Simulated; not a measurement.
# F12Pd2Ce, a composed functional: a self-consistent calculation at fixed positions

Program: an electronic-structure code (development build), plane waves with its own PAW datasets. The cell is a crystal's, with a point defect. It was generated, and needn't be a real material.

## Input

Lengths are in Å, energies in eV and positions fractional. Keys for the starting density, mixing and convergence are left out.

```yaml
crystal:
  lattice:
    - [5.033344, -0.046559, -0.069639]
    - [-0.046559, 5.107974, 0.028301]
    - [-0.11694, 0.047523, 8.483795]
  atoms:
    - { symbol: F, position: [0.003373, 0.491144, 0.272102] }
    - { symbol: Pd, position: [0.49787, 0.013905, 0.72359] }
    - { symbol: F, position: [0.275564, 0.758004, 0.273338] }
    - { symbol: F, position: [0.769821, 0.728068, 0.724726] }
    - { symbol: F, position: [0.747616, 0.236535, 0.277046] }
    - { symbol: F, position: [0.230137, 0.244381, 0.723693] }
    - { symbol: F, position: [0.0099, 0.514616, 0.065867] }
    - { symbol: F, position: [0.49583, 0.007577, 0.940451] }
    - { symbol: F, position: [0.993774, 0.487048, 0.500672] }
    - { symbol: F, position: [0.507789, 0.989681, 0.506695] }
    - { symbol: Ce, position: [0.985341, 0.986956, 0.000261] }
    - { symbol: Pd, position: [0.25813, 0.234414, 0.276098] }
    - { symbol: F, position: [0.25014, 0.736118, 0.724899] }
    - { symbol: F, position: [0.740282, 0.743281, 0.28108] }
    - { symbol: F, position: [0.772104, 0.275965, 0.718535] }
kpoints:
  mp_grid: { grid: [4, 4, 2], shift: [0.5, 0.5, 0.0] }
magnetization:
  spin_polarized: false
scf:
  occupations: { method: fermi_dirac }
  lower_state_search: standard
hamiltonian:
  pseudopotentials: { kind: paw }
  xc: { exchange: r2scan, correlation: pbesol }
total_charge: -2
basis:
  ecutwfc: 500
```

## Result

- Free energy: -30297.3814 eV per cell, -2019.8254 eV per atom (its zero depends on the PAW datasets)
- Energy extrapolated to zero smearing: -30297.1238 eV per cell
- Valence electrons: 134
- k-points at the start of the run: 16
- Spin: not polarised

Electrons near each atom are the smooth valence density's integral over a sphere (radii in Å: F 0.96, Pd 1.40, Ce 1.40). The spheres may overlap, only waves up to 11 Å⁻¹ are summed, and the values aren't ionic charges.

| Atom | Electrons |
|---|---|
| F 1 | 6.70 |
| Pd 2 | 18.70 |
| F 3 | 6.65 |
| F 4 | 6.69 |
| F 5 | 6.65 |
| F 6 | 6.79 |
| F 7 | 6.75 |
| F 8 | 6.85 |
| F 9 | 6.57 |
| F 10 | 6.74 |
| Ce 11 | 9.10 |
| Pd 12 | 17.21 |
| F 13 | 6.75 |
| F 14 | 6.60 |
| F 15 | 6.74 |

Long-wave Fourier components of the smooth valence density, as its integral over the cell times exp(-iG·r), in electrons:

| h k l | d, Å | Re | Im |
|---|---|---|---|
| 0 0 1 | 8.481 | -5.73 | -0.20 |
| 0 1 0 | 5.107 | 16.1 | -9.21 |
| 1 0 0 | 5.031 | -0.25 | -8.07 |
| 0 1 1 | 4.396 | -0.92 | 23.3 |
| 1 0 -1 | 4.380 | 16.2 | 20.7 |
| 0 1 -1 | 4.354 | 12.4 | -18.0 |
| 1 0 1 | 4.276 | 0.42 | -20.0 |
| 0 0 2 | 4.240 | -45.5 | -1.48 |
| 1 -1 0 | 3.617 | -29.4 | -1.82 |
| 1 1 0 | 3.552 | -43.5 | -2.22 |
| 1 -1 -1 | 3.361 | 6.25 | 12.3 |
| 1 -1 1 | 3.295 | 9.34 | -14.2 |
| 1 1 -1 | 3.290 | 10.3 | 3.25 |
| 1 0 -2 | 3.287 | 9.45 | 11.1 |

This state isn't known to be the ground state.
